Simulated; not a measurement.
# Na2W2O6, PBE: a self-consistent calculation at fixed positions

Program: an electronic-structure code (development build), plane waves with its own PAW datasets. The cell is disordered. It was generated, and needn't be a real material.

## Input

Lengths are in Å, energies in eV and positions fractional. Keys for the starting density, mixing and convergence are left out.

```yaml
crystal:
  lattice:
    - [4.728967, -0.303402, -0.070416]
    - [-0.670415, 4.97095, -0.033112]
    - [-0.113334, -0.090064, 5.361514]
  atoms:
    - { symbol: Na, position: [0.926062, 0.336998, 0.031693] }
    - { symbol: Na, position: [0.525033, 0.485881, 0.651526] }
    - { symbol: W, position: [0.304288, 0.949868, 0.121004] }
    - { symbol: W, position: [0.0366, 0.028113, 0.589794] }
    - { symbol: O, position: [0.66606, 0.909572, 0.856995] }
    - { symbol: O, position: [0.674537, 0.183881, 0.377512] }
    - { symbol: O, position: [0.762785, 0.862931, 0.161255] }
    - { symbol: O, position: [0.023495, 0.623623, 0.379384] }
    - { symbol: O, position: [0.5172, 0.931534, 0.556796] }
    - { symbol: O, position: [0.072999, 0.592732, 0.689114] }
kpoints:
  mp_grid: { grid: [4, 4, 4], shift: [0.0, 0.0, 0.0] }
magnetization:
  spin_polarized: false
scf:
  occupations: { method: fermi_dirac }
  lower_state_search: "off"
hamiltonian:
  pseudopotentials: { kind: paw }
  xc: pbe
basis:
  ecutwfc: 420
```

## Result

- Free energy: -27129.0539 eV per cell, -2712.9054 eV per atom (its zero depends on the PAW datasets)
- Energy extrapolated to zero smearing: -27128.9480 eV per cell
- Valence electrons: 82
- k-points at the start of the run: 36
- Spin: not polarised

Electrons near each atom are the smooth valence density's integral over a sphere (radii in Å: Na 1.40, W 1.40, O 0.95). The spheres may overlap, only waves up to 11 Å⁻¹ are summed, and the values aren't ionic charges.

| Atom | Electrons |
|---|---|
| Na 1 | 8.56 |
| Na 2 | 8.49 |
| W 3 | 11.96 |
| W 4 | 12.02 |
| O 5 | 5.54 |
| O 6 | 5.53 |
| O 7 | 5.49 |
| O 8 | 5.47 |
| O 9 | 5.51 |
| O 10 | 5.50 |

Long-wave Fourier components of the smooth valence density, as its integral over the cell times exp(-iG·r), in electrons:

| h k l | d, Å | Re | Im |
|---|---|---|---|
| 0 0 1 | 5.358 | -6.83 | 2.17 |
| 0 1 0 | 4.916 | 15.3 | 4.96 |
| 1 0 0 | 4.643 | 5.99 | 4.35 |
| 1 -1 0 | 3.768 | -9.07 | 0.88 |
| 0 1 -1 | 3.674 | 2.96 | 5.87 |
| 1 0 -1 | 3.580 | 0.61 | 3.29 |
| 0 1 1 | 3.573 | 1.10 | -7.88 |
| 1 0 1 | 3.442 | 1.60 | -1.14 |
| 1 -1 -1 | 3.098 | -0.71 | -5.80 |
| 1 1 0 | 3.085 | -0.61 | -3.22 |
| 1 -1 1 | 3.066 | -11.2 | 15.6 |
| 1 1 -1 | 2.726 | -7.47 | -15.3 |
| 0 0 2 | 2.679 | 4.17 | -17.1 |
| 1 1 1 | 2.624 | -10.0 | -5.61 |

This state isn't known to be the ground state.
